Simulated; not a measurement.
# Nd2As2S2O5, PBE: a self-consistent calculation at fixed positions

Program: an electronic-structure code (development build), plane waves with its own PAW datasets. The cell is a slab in vacuum. It was generated, and needn't be a real material.

## Input

Lengths are in Å, energies in eV and positions fractional. Keys for the starting density, mixing and convergence are left out.

```yaml
crystal:
  lattice:
    - [3.932908, 0.0, 0.0]
    - [2.327118, -11.864949, 0.0]
    - [0.0, 0.0, 14.823026]
  atoms:
    - { symbol: Nd, position: [0.673571, 0.642648, 0.112149], spin: 3.0 }
    - { symbol: Nd, position: [0.388963, 0.270472, 0.202873], spin: 3.0 }
    - { symbol: As, position: [0.908161, 0.143212, 0.056114] }
    - { symbol: As, position: [0.06662, 0.851622, 0.02268] }
    - { symbol: S, position: [0.811294, 0.387296, 0.087935] }
    - { symbol: S, position: [0.182045, 0.543167, 0.236959] }
    - { symbol: O, position: [0.928076, 0.156583, 0.194136] }
    - { symbol: O, position: [0.396201, 0.183233, 0.064481] }
    - { symbol: O, position: [0.113968, 0.782979, 0.131762] }
    - { symbol: O, position: [0.607385, 0.802686, 0.00573] }
    - { symbol: O, position: [0.016844, 0.989731, 0.033836] }
kpoints:
  mp_grid: { grid: [5, 2, 1], shift: [0.0, 0.5, 0.0] }
magnetization:
  spin_polarized: true
scf:
  occupations: { method: fermi_dirac, width: 0.0106 }
hamiltonian:
  pseudopotentials: { kind: paw }
  xc: pbe
basis:
  ecutwfc: 420
```

## Result

- Free energy: -29017.5996 eV per cell, -2637.9636 eV per atom (its zero depends on the PAW datasets)
- Energy extrapolated to zero smearing: -29017.5996 eV per cell
- Valence electrons: 100
- k-points at the start of the run: 5
- Spin: collinear
- Total spin moment of the cell: about 4.8 μB

Electrons near each atom are the smooth valence density's integral over a sphere (radii in Å: Nd 1.40, As 1.40, S 1.32, O 0.95). The spheres may overlap, only waves up to 11 Å⁻¹ are summed, and the values aren't ionic charges. The spin moments are the program's own, from other spheres that don't overlap.

| Atom | Electrons | Spin moment, μB |
|---|---|---|
| Nd 1 | 11.40 | 3.00 |
| Nd 2 | 11.52 | 2.87 |
| As 3 | 14.27 | -0.01 |
| As 4 | 15.19 | 0.00 |
| S 5 | 5.15 | -0.44 |
| S 6 | 5.11 | -0.47 |
| O 7 | 5.59 | -0.05 |
| O 8 | 5.64 | -0.09 |
| O 9 | 5.64 | -0.04 |
| O 10 | 5.57 | -0.03 |
| O 11 | 5.86 | -0.01 |

Long-wave Fourier components of the smooth valence density, as its integral over the cell times exp(-iG·r), in electrons:

| h k l | d, Å | Re | Im |
|---|---|---|---|
| 0 0 1 | 14.823 | 71.1 | -51.3 |
| 0 1 0 | 11.865 | 12.6 | -3.13 |
| 0 1 1 | 9.263 | 7.62 | 8.50 |
| 0 1 -1 | 9.263 | 28.2 | 0.93 |
| 0 0 2 | 7.412 | 22.7 | -53.4 |
| 0 1 2 | 6.286 | 18.1 | 12.4 |
| 0 1 -2 | 6.286 | 28.1 | 18.2 |
| 0 2 0 | 5.933 | -24.7 | -8.56 |
| 0 2 1 | 5.508 | -28.4 | 11.9 |
| 0 2 -1 | 5.508 | -5.85 | -17.0 |
| 0 0 3 | 4.941 | 5.17 | -27.8 |
| 0 2 2 | 4.631 | -13.8 | 23.7 |
| 0 2 -2 | 4.631 | 10.7 | -8.30 |
| 0 1 3 | 4.561 | 24.8 | 0.66 |

This state isn't known to be the ground state. An open f shell has many self-consistent states, and a run often ends in a higher one.
